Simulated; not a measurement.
# As2Li2F8, a composed functional: a self-consistent calculation at fixed positions

Program: an electronic-structure code (development build), plane waves with its own PAW datasets. The cell is a known structure type with other elements put in, at an estimated volume. It was generated, and needn't be a real material.

## Input

Lengths are in Å, energies in eV and positions fractional. Keys for the starting density, mixing and convergence are left out.

```yaml
crystal:
  lattice:
    - [-0.424653, 0.0, 4.595936]
    - [4.867299, 0.0, 0.0]
    - [2.221323, 5.028622, 2.297968]
  atoms:
    - { symbol: As, position: [0.121, 0.371, 0.758] }
    - { symbol: As, position: [0.879, 0.629, 0.242] }
    - { symbol: Li, position: [0.638, 0.888, 0.724] }
    - { symbol: Li, position: [0.362, 0.112, 0.276] }
    - { symbol: F, position: [0.8398, 0.6408, 0.5924] }
    - { symbol: F, position: [0.5678, 0.2668, 0.5924] }
    - { symbol: F, position: [0.1602, 0.3592, 0.4076] }
    - { symbol: F, position: [0.4322, 0.7332, 0.4076] }
    - { symbol: F, position: [0.7243, 0.3983, 0.0634] }
    - { symbol: F, position: [0.2123, 0.0383, 0.0634] }
    - { symbol: F, position: [0.2757, 0.6017, 0.9366] }
    - { symbol: F, position: [0.7877, 0.9617, 0.9366] }
kpoints:
  mp_grid: { grid: [4, 4, 4], shift: [0.5, 0.5, 0.0] }
magnetization:
  spin_polarized: false
scf:
  occupations: { method: gaussian, width: 0.0178 }
  lower_state_search: "off"
hamiltonian:
  pseudopotentials: { kind: paw }
  xc:
    exchange: { pbe: { weight: 1.0, kappa: 0.668, mu: 0.1598 } }
    correlation: pbesol
basis:
  ecutwfc: 420
```

## Result

- Free energy: -16501.1771 eV per cell, -1375.0981 eV per atom (its zero depends on the PAW datasets)
- Energy extrapolated to zero smearing: -16501.1771 eV per cell
- Valence electrons: 92
- k-points at the start of the run: 20
- Spin: not polarised

Electrons near each atom are the smooth valence density's integral over a sphere (radii in Å: As 1.40, Li 1.40, F 0.96). The spheres may overlap, only waves up to 11 Å⁻¹ are summed, and the values aren't ionic charges.

| Atom | Electrons |
|---|---|
| As 1 | 14.09 |
| As 2 | 14.09 |
| Li 3 | 4.82 |
| Li 4 | 4.82 |
| F 5 | 6.76 |
| F 6 | 6.76 |
| F 7 | 6.76 |
| F 8 | 6.76 |
| F 9 | 6.76 |
| F 10 | 6.76 |
| F 11 | 6.76 |
| F 12 | 6.76 |

Long-wave Fourier components of the smooth valence density, as its integral over the cell times exp(-iG·r), in electrons:

| h k l | d, Å | Re | Im |
|---|---|---|---|
| 0 0 1 | 5.029 | 2.74 | 0.00 |
| 0 1 0 | 4.366 | -20.0 | 0.00 |
| 0 1 1 | 4.366 | 20.0 | 0.00 |
| 1 0 0 | 4.180 | 10.2 | 0.00 |
| 1 0 1 | 4.180 | 10.2 | 0.00 |
| 1 -1 1 | 2.872 | -19.0 | 0.00 |
| 1 -1 -1 | 2.872 | 19.0 | 0.00 |
| 0 1 2 | 2.757 | 2.05 | 0.00 |
| 0 1 -1 | 2.757 | -2.05 | 0.00 |
| 1 0 2 | 2.708 | 2.10 | 0.00 |
| 1 0 -1 | 2.708 | 2.10 | 0.00 |
| 1 1 0 | 2.695 | -19.5 | 0.00 |
| 1 1 2 | 2.695 | 19.5 | 0.00 |
| 0 0 2 | 2.514 | 0.88 | 0.00 |

This state isn't known to be the ground state.
